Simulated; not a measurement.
# La4Cu4S8O4, PBE +U: a self-consistent calculation at fixed positions

Program: an electronic-structure code (development build), plane waves with its own PAW datasets. The cell is a known structure type with other elements put in, at an estimated volume. It was generated, and needn't be a real material.

## Input

Lengths are in Å, energies in eV and positions fractional. Keys for the starting density, mixing and convergence are left out.

```yaml
crystal:
  lattice:
    - [3.88660973, 3.87009002, 0.0]
    - [0.0, 3.87009002, 12.07687939]
    - [3.88660973, 0.0, 12.07687939]
  atoms:
    - { symbol: La, position: [0.20095, 0.04905, 0.04905], spin: 0.0 }
    - { symbol: La, position: [0.70095, 0.54905, 0.54905], spin: 0.0 }
    - { symbol: La, position: [0.29905, 0.45095, 0.45095], spin: 0.0 }
    - { symbol: La, position: [0.79905, 0.95095, 0.95095], spin: 0.0 }
    - { symbol: Cu, position: [0.44615, 0.80385, 0.80385], spin: 1.0 }
    - { symbol: Cu, position: [0.94615, 0.30385, 0.30385], spin: 1.0 }
    - { symbol: Cu, position: [0.05385, 0.69615, 0.69615], spin: -1.0 }
    - { symbol: Cu, position: [0.55385, 0.19615, 0.19615], spin: -1.0 }
    - { symbol: S, position: [0.0441, 0.2059, 0.2059], spin: 0.0 }
    - { symbol: S, position: [0.5441, 0.7059, 0.7059], spin: 0.0 }
    - { symbol: S, position: [0.4559, 0.2941, 0.2941], spin: 0.0 }
    - { symbol: S, position: [0.9559, 0.7941, 0.7941], spin: 0.0 }
    - { symbol: S, position: [0.35485, 0.89515, 0.89515], spin: 0.0 }
    - { symbol: S, position: [0.85485, 0.39515, 0.39515], spin: 0.0 }
    - { symbol: S, position: [0.14515, 0.60485, 0.60485], spin: 0.0 }
    - { symbol: S, position: [0.64515, 0.10485, 0.10485], spin: 0.0 }
    - { symbol: O, position: [0.0, 0.25, 0.75], spin: 0.0 }
    - { symbol: O, position: [0.5, 0.75, 0.25], spin: 0.0 }
    - { symbol: O, position: [0.0, 0.75, 0.25], spin: 0.0 }
    - { symbol: O, position: [0.5, 0.25, 0.75], spin: 0.0 }
kpoints:
  mp_grid: { grid: [4, 4, 4], shift: [0.0, 0.0, 0.0] }
magnetization:
  spin_polarized: true
scf:
  occupations: { method: fermi_dirac, width: 0.023 }
hamiltonian:
  pseudopotentials: { kind: paw }
  xc: pbe
  hubbard:
    projectors: all-electron-ortho-atomic
    sites: [{ species: Cu, l: d, u_eff: 4.64 }]
basis:
  ecutwfc: 420
```

## Result

- Free energy: -61001.4853 eV per cell, -3050.0743 eV per atom (its zero depends on the PAW datasets)
- Energy extrapolated to zero smearing: -61001.4720 eV per cell
- Valence electrons: 192
- k-points at the start of the run: 18
- Spin: collinear, with every site's spin moment under 0.01 μB

Electrons near each atom are the smooth valence density's integral over a sphere (radii in Å: La 1.40, Cu 1.40, S 1.32, O 0.95). The spheres may overlap, only waves up to 11 Å⁻¹ are summed, and the values aren't ionic charges.

| Atom | Electrons |
|---|---|
| La 1 | 8.47 |
| La 2 | 8.47 |
| La 3 | 8.47 |
| La 4 | 8.47 |
| Cu 5 | 18.45 |
| Cu 6 | 18.45 |
| Cu 7 | 18.45 |
| Cu 8 | 18.45 |
| S 9 | 5.00 |
| S 10 | 5.00 |
| S 11 | 5.00 |
| S 12 | 5.00 |
| S 13 | 5.33 |
| S 14 | 5.33 |
| S 15 | 5.33 |
| S 16 | 5.33 |
| O 17 | 5.78 |
| O 18 | 5.78 |
| O 19 | 5.78 |
| O 20 | 5.78 |

Long-wave Fourier components of the smooth valence density, as its integral over the cell times exp(-iG·r), in electrons:

| h k l | d, Å | Re | Im |
|---|---|---|---|
| 0 1 1 | 12.077 | -14.7 | 0.00 |
| 0 2 2 | 6.038 | 40.1 | 0.00 |
| 0 3 3 | 4.026 | 33.5 | 0.00 |
| 1 1 2 | 3.700 | 33.3 | 0.00 |
| 1 -1 0 | 3.700 | -33.3 | 0.00 |
| 1 0 -1 | 3.686 | -33.2 | 0.00 |
| 1 2 1 | 3.686 | 33.2 | 0.00 |
| 1 2 3 | 3.268 | -60.1 | 0.00 |
| 1 -2 -1 | 3.268 | 60.1 | 0.00 |
| 1 -1 -2 | 3.258 | 60.0 | 0.00 |
| 1 3 2 | 3.258 | -60.0 | 0.00 |
| 0 4 4 | 3.019 | -48.0 | 0.00 |
| 1 3 4 | 2.796 | 20.8 | 0.00 |
| 1 -3 -2 | 2.796 | -20.8 | 0.00 |

This state isn't known to be the ground state.
